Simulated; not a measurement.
# CrTe, a composed functional: a self-consistent calculation at fixed positions

Program: an electronic-structure code (development build), plane waves with its own PAW datasets. The cell is a known structure type with other elements put in, then strained and with its atoms displaced. It was generated, and needn't be a real material.

## Input

Lengths are in Å, energies in eV and positions fractional. Keys for the starting density, mixing and convergence are left out.

```yaml
crystal:
  lattice:
    - [-0.042942, 2.8219, 2.743702]
    - [2.828897, -0.070681, 2.77144]
    - [2.713809, 2.73455, 0.044407]
  atoms:
    - { symbol: Cr, position: [0.975001, 0.088895, 0.978491] }
    - { symbol: Te, position: [0.255558, 0.204676, 0.267415] }
kpoints:
  mp_grid: { grid: [3, 3, 4], shift: [0, 0, 0] }
magnetization:
  spin_polarized: false
scf:
  occupations: { method: methfessel_paxton, width: 0.2163 }
hamiltonian:
  pseudopotentials: { kind: paw }
  xc: { preset: r2scan0, exx: 0.333 }
basis:
  ecutwfc: 500
```

## Result

The hybrid ran on the mesh above. Its free energy and density were then corrected to a 6×6×6 mesh, by adding the change that an r2SCAN run showed between the two meshes.

- Free energy: -10370.6223 eV per cell, -5185.3111 eV per atom (its zero depends on the PAW datasets)
- Valence electrons: 30
- k-points at the start of the run: 19
- Spin: not polarised

Electrons near each atom are the smooth valence density's integral over a sphere (radii in Å: Cr 1.40, Te 1.40). The spheres may overlap, only waves up to 11 Å⁻¹ are summed, and the values aren't ionic charges.

| Atom | Electrons |
|---|---|
| Cr 1 | 14.01 |
| Te 2 | 14.78 |

Long-wave Fourier components of the smooth valence density, as its integral over the cell times exp(-iG·r), in electrons:

| h k l | d, Å | Re | Im |
|---|---|---|---|
| 0 1 0 | 3.290 | 11.3 | -15.2 |
| 1 0 0 | 3.246 | 9.39 | -8.49 |
| 1 1 1 | 3.184 | 8.02 | 7.26 |
| 0 0 1 | 3.115 | 8.46 | -8.39 |
| 1 0 1 | 2.810 | -0.14 | 3.92 |
| 0 1 1 | 2.789 | -0.48 | -5.25 |
| 1 1 0 | 2.735 | -0.21 | -5.64 |
| 1 -1 0 | 2.038 | 11.0 | 2.58 |
| 1 2 1 | 1.979 | 9.92 | -2.41 |
| 2 1 1 | 1.967 | 12.1 | -0.11 |
| 0 1 -1 | 1.953 | 10.4 | -1.95 |
| 1 0 -1 | 1.927 | 11.9 | 0.54 |
| 1 1 2 | 1.926 | 11.8 | -0.66 |
| 0 2 1 | 1.718 | 0.88 | -0.40 |

This state isn't known to be the ground state.
